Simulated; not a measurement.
# Sr2GaTaO6, PBE: a self-consistent calculation at fixed positions

Program: an electronic-structure code (development build), plane waves with its own PAW datasets. The cell matches entry 2100516 of the Crystallography Open Database, at 1.030 times its volume per atom.

## Input

Lengths are in Å, energies in eV and positions fractional. Keys for the starting density, mixing and convergence are left out.

```yaml
crystal:
  lattice:
    - [0.0, 5.630614, 0.0]
    - [5.630614, 0.0, 0.0]
    - [2.815307, 2.815307, -3.986542]
  atoms:
    - { symbol: Sr, position: [0.75, 0.25, 0.5] }
    - { symbol: Sr, position: [0.25, 0.75, 0.5] }
    - { symbol: Ga, position: [0.0, 0.0, 0.0] }
    - { symbol: Ta, position: [0.5, 0.5, 0.0] }
    - { symbol: O, position: [0.2499, 0.2499, 0.5002] }
    - { symbol: O, position: [0.7501, 0.7501, 0.4998] }
    - { symbol: O, position: [0.2327, 0.2671, 0.0] }
    - { symbol: O, position: [0.2671, 0.7673, 0.0] }
    - { symbol: O, position: [0.7673, 0.7329, 0.0] }
    - { symbol: O, position: [0.7329, 0.2327, 0.0] }
kpoints:
  mp_grid: { grid: [4, 4, 5], shift: [0.0, 0.0, 0.5] }
magnetization:
  spin_polarized: false
scf:
  occupations: { method: fermi_dirac }
  lower_state_search: "off"
hamiltonian:
  pseudopotentials: { kind: paw }
  xc: pbe
basis:
  ecutwfc: 420
```

## Result

- Free energy: -24220.9790 eV per cell, -2422.0979 eV per atom (its zero depends on the PAW datasets)
- Energy extrapolated to zero smearing: -24220.9790 eV per cell
- Valence electrons: 82
- k-points at the start of the run: 42
- Spin: not polarised

Electrons near each atom are the smooth valence density's integral over a sphere (radii in Å: Sr 1.40, Ga 1.40, Ta 1.40, O 0.95). The spheres may overlap, only waves up to 11 Å⁻¹ are summed, and the values aren't ionic charges.

| Atom | Electrons |
|---|---|
| Sr 1 | 8.03 |
| Sr 2 | 8.03 |
| Ga 3 | 12.76 |
| Ta 4 | 11.89 |
| O 5 | 5.75 |
| O 6 | 5.75 |
| O 7 | 5.75 |
| O 8 | 5.75 |
| O 9 | 5.75 |
| O 10 | 5.75 |

Long-wave Fourier components of the smooth valence density, as the integral over the cell of the density times exp(-iG·r), in electrons:

| h k l | d, Å | Re | Im |
|---|---|---|---|
| 0 1 0 | 4.599 | 1.52 | 0.00 |
| 0 1 1 | 4.599 | 1.52 | 0.00 |
| 1 0 0 | 4.599 | 1.52 | 0.00 |
| 1 0 1 | 4.599 | 1.52 | 0.00 |
| 0 0 1 | 3.986 | 16.6 | 0.00 |
| 1 1 1 | 3.981 | 16.4 | 0.00 |
| 1 -1 0 | 3.981 | 16.4 | 0.00 |
| 1 1 0 | 2.817 | 14.3 | 0.00 |
| 1 1 2 | 2.817 | 14.3 | 0.00 |
| 1 -1 1 | 2.817 | 14.3 | 0.00 |
| 1 -1 -1 | 2.817 | 14.3 | 0.00 |
| 0 2 1 | 2.815 | 14.9 | 0.00 |
| 2 0 1 | 2.815 | 14.9 | 0.00 |
| 0 1 2 | 2.403 | 3.14 | 0.00 |

This state isn't known to be the ground state.
